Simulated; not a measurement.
# PrSi2Ag2, PBE: a self-consistent calculation at fixed positions

Program: an electronic-structure code (development build), plane waves with its own PAW datasets. The cell is a crystal's, with a point defect. It was generated, and needn't be a real material.

## Input

Lengths are in Å, energies in eV and positions fractional. Keys for the starting density, mixing and convergence are left out.

```yaml
crystal:
  lattice:
    - [-0.042899, 4.148168, 0.008899]
    - [4.129046, -0.042899, 0.011329]
    - [2.028789, 2.041413, -5.374457]
  atoms:
    - { symbol: Pr, position: [0.999297, 0.994841, 0.004793] }
    - { symbol: Si, position: [0.746076, 0.261056, 0.500927] }
    - { symbol: Ag, position: [0.264323, 0.743479, 0.492349] }
    - { symbol: Ag, position: [0.379837, 0.370851, 0.242104] }
    - { symbol: Si, position: [0.626936, 0.623094, 0.755246] }
kpoints:
  mp_grid: { grid: [5, 5, 4], shift: [0.5, 0.0, 0.5] }
magnetization:
  spin_polarized: false
scf:
  occupations: { method: fermi_dirac }
  lower_state_search: "off"
hamiltonian:
  pseudopotentials: { kind: paw }
  xc: pbe
basis:
  ecutwfc: 420
```

## Result

- Free energy: -23387.3189 eV per cell, -4677.4638 eV per atom (its zero depends on the PAW datasets)
- Energy extrapolated to zero smearing: -23387.0685 eV per cell
- Valence electrons: 59
- k-points at the start of the run: 50
- Spin: not polarised

Electrons near each atom are the smooth valence density's integral over a sphere (radii in Å: Pr 1.40, Si 1.40, Ag 1.40). The spheres may overlap, only waves up to 11 Å⁻¹ are summed, and the values aren't ionic charges.

| Atom | Electrons |
|---|---|
| Pr 1 | 10.40 |
| Si 2 | 3.45 |
| Ag 3 | 18.46 |
| Ag 4 | 18.51 |
| Si 5 | 3.51 |

Long-wave Fourier components of the smooth valence density, as its integral over the cell times exp(-iG·r), in electrons:

| h k l | d, Å | Re | Im |
|---|---|---|---|
| 0 0 1 | 5.385 | -8.62 | -14.9 |
| 1 0 0 | 3.876 | -5.85 | -21.5 |
| 1 0 1 | 3.865 | -3.80 | 21.5 |
| 0 1 0 | 3.862 | -4.65 | 3.74 |
| 0 1 1 | 3.848 | -3.50 | -4.50 |
| 1 -1 0 | 2.957 | 5.47 | 0.64 |
| 1 1 1 | 2.896 | 5.18 | 0.63 |
| 1 0 -1 | 2.720 | 14.5 | 2.62 |
| 0 1 -1 | 2.716 | 13.3 | -18.4 |
| 1 0 2 | 2.708 | 12.9 | -2.94 |
| 0 1 2 | 2.701 | 10.7 | 19.2 |
| 0 0 2 | 2.692 | 4.63 | -0.25 |
| 1 -1 1 | 2.593 | 16.1 | -11.7 |
| 1 -1 -1 | 2.591 | 17.2 | 8.55 |

This state isn't known to be the ground state.
